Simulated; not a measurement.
# Lu2Br5B2, r2SCAN: a self-consistent calculation at fixed positions

Program: an electronic-structure code (development build), plane waves with its own PAW datasets. The cell is a crystal's, with a point defect. It was generated, and needn't be a real material.

## Input

Lengths are in Å, energies in eV and positions fractional. Keys for the starting density, mixing and convergence are left out.

```yaml
crystal:
  lattice:
    - [3.196076, 5.540175, 0.039143]
    - [-3.280952, 5.589178, 0.021452]
    - [-3.233211, 1.917852, 7.243937]
  atoms:
    - { symbol: Lu, position: [0.008001, 0.000669, 0.985936] }
    - { symbol: Lu, position: [0.510568, 0.023585, 0.494675] }
    - { symbol: Br, position: [0.986475, 0.756615, 0.741449] }
    - { symbol: Br, position: [0.288296, 0.204587, 0.754239] }
    - { symbol: Br, position: [0.520003, 0.501027, 0.757274] }
    - { symbol: Br, position: [0.020288, 0.202194, 0.236829] }
    - { symbol: Br, position: [0.443018, 0.506016, 0.253941] }
    - { symbol: B, position: [0.224929, 0.511552, 0.74458] }
    - { symbol: B, position: [0.752511, 0.488345, 0.251696] }
kpoints:
  mp_grid: { grid: [4, 4, 3], shift: [0.0, 0.5, 0.5] }
magnetization:
  spin_polarized: false
scf:
  occupations: { method: fermi_dirac }
  lower_state_search: "off"
hamiltonian:
  pseudopotentials: { kind: paw }
  xc: r2scan
total_charge: -1
basis:
  ecutwfc: 500
```

## Result

- Free energy: -43749.9627 eV per cell, -4861.1070 eV per atom (its zero depends on the PAW datasets)
- Energy extrapolated to zero smearing: -43749.8240 eV per cell
- Valence electrons: 92
- k-points at the start of the run: 24
- Spin: not polarised

Electrons near each atom are the smooth valence density's integral over a sphere (radii in Å: Lu 1.40, Br 1.40, B 1.15). The spheres may overlap, only waves up to 11 Å⁻¹ are summed, and the values aren't ionic charges.

| Atom | Electrons |
|---|---|
| Lu 1 | 22.82 |
| Lu 2 | 22.84 |
| Br 3 | 6.78 |
| Br 4 | 6.49 |
| Br 5 | 6.40 |
| Br 6 | 6.37 |
| Br 7 | 6.36 |
| B 8 | 4.23 |
| B 9 | 2.92 |

Long-wave Fourier components of the smooth valence density, as its integral over the cell times exp(-iG·r), in electrons:

| h k l | d, Å | Re | Im |
|---|---|---|---|
| 0 0 1 | 7.242 | 0.25 | 7.06 |
| 0 1 1 | 5.455 | -4.97 | 3.66 |
| 1 0 0 | 5.400 | -0.51 | -5.94 |
| 1 1 0 | 5.376 | 5.84 | 4.20 |
| 0 1 0 | 5.001 | 30.5 | -7.46 |
| 1 1 1 | 4.974 | 29.9 | -9.88 |
| 1 0 -1 | 4.930 | 35.7 | -3.97 |
| 0 1 2 | 3.912 | 48.0 | 4.43 |
| 1 0 1 | 3.905 | 43.9 | -0.94 |
| 1 1 -1 | 3.866 | 47.7 | -3.36 |
| 0 0 2 | 3.621 | 15.6 | 4.19 |
| 1 1 2 | 3.443 | -3.56 | 4.55 |
| 0 1 -1 | 3.440 | 3.84 | 1.13 |
| 1 0 -2 | 3.407 | 0.12 | 4.04 |

This state isn't known to be the ground state.
